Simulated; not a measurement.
# K4ZnAs, a composed functional: a self-consistent calculation at fixed positions

Program: an electronic-structure code (development build), plane waves with its own PAW datasets. The cell is a crystal's, with a point defect. It was generated, and needn't be a real material.

## Input

Lengths are in Å, energies in eV and positions fractional. Keys for the starting density, mixing and convergence are left out.

```yaml
crystal:
  lattice:
    - [5.527647, -0.133985, -0.09178]
    - [2.647388, 4.607554, -0.195286]
    - [2.582144, 1.222679, 9.21071]
  atoms:
    - { symbol: K, position: [0.769832, 0.836251, 0.627835] }
    - { symbol: K, position: [0.178898, 0.260792, 0.379604] }
    - { symbol: K, position: [0.569545, 0.645834, 0.16779] }
    - { symbol: K, position: [0.413808, 0.411963, 0.835283] }
    - { symbol: Zn, position: [0.032625, 0.991738, 0.998055] }
    - { symbol: As, position: [0.133811, 0.015563, 0.735064] }
kpoints:
  mp_grid: { grid: [4, 4, 2], shift: [0.0, 0.0, 0.5] }
magnetization:
  spin_polarized: false
scf:
  occupations: { method: fermi_dirac, width: 0.1475 }
  lower_state_search: "off"
hamiltonian:
  pseudopotentials: { kind: paw }
  xc: { exchange: r2scan, correlation: pbe }
basis:
  ecutwfc: 500
```

## Result

- Free energy: -14359.7542 eV per cell, -2393.2924 eV per atom (its zero depends on the PAW datasets)
- Energy extrapolated to zero smearing: -14359.6741 eV per cell
- Valence electrons: 63
- k-points at the start of the run: 16
- Spin: not polarised

Electrons near each atom are the smooth valence density's integral over a sphere (radii in Å: K 1.40, Zn 1.40, As 1.40). The spheres may overlap, only waves up to 11 Å⁻¹ are summed, and the values aren't ionic charges.

| Atom | Electrons |
|---|---|
| K 1 | 7.87 |
| K 2 | 7.82 |
| K 3 | 7.83 |
| K 4 | 7.89 |
| Zn 5 | 11.05 |
| As 6 | 14.09 |

Long-wave Fourier components of the smooth valence density, as its integral over the cell times exp(-iG·r), in electrons:

| h k l | d, Å | Re | Im |
|---|---|---|---|
| 0 0 1 | 9.289 | 6.74 | 14.9 |
| 1 0 0 | 4.786 | 10.5 | -11.7 |
| 0 1 0 | 4.647 | 16.2 | 0.17 |
| 0 0 2 | 4.644 | -9.02 | -2.26 |
| 1 0 1 | 4.591 | 6.70 | 5.59 |
| 1 1 1 | 4.542 | 14.5 | 7.53 |
| 1 1 0 | 4.491 | 10.6 | -10.5 |
| 0 1 1 | 4.342 | 2.27 | 15.9 |
| 0 1 -1 | 3.992 | 1.88 | -11.0 |
| 1 0 -1 | 3.982 | -4.91 | -8.61 |
| 1 1 2 | 3.764 | -5.11 | 7.21 |
| 1 1 -1 | 3.680 | 22.1 | -9.93 |
| 1 0 2 | 3.667 | 21.1 | 6.62 |
| 0 1 2 | 3.472 | 18.8 | -6.35 |

This state isn't known to be the ground state.
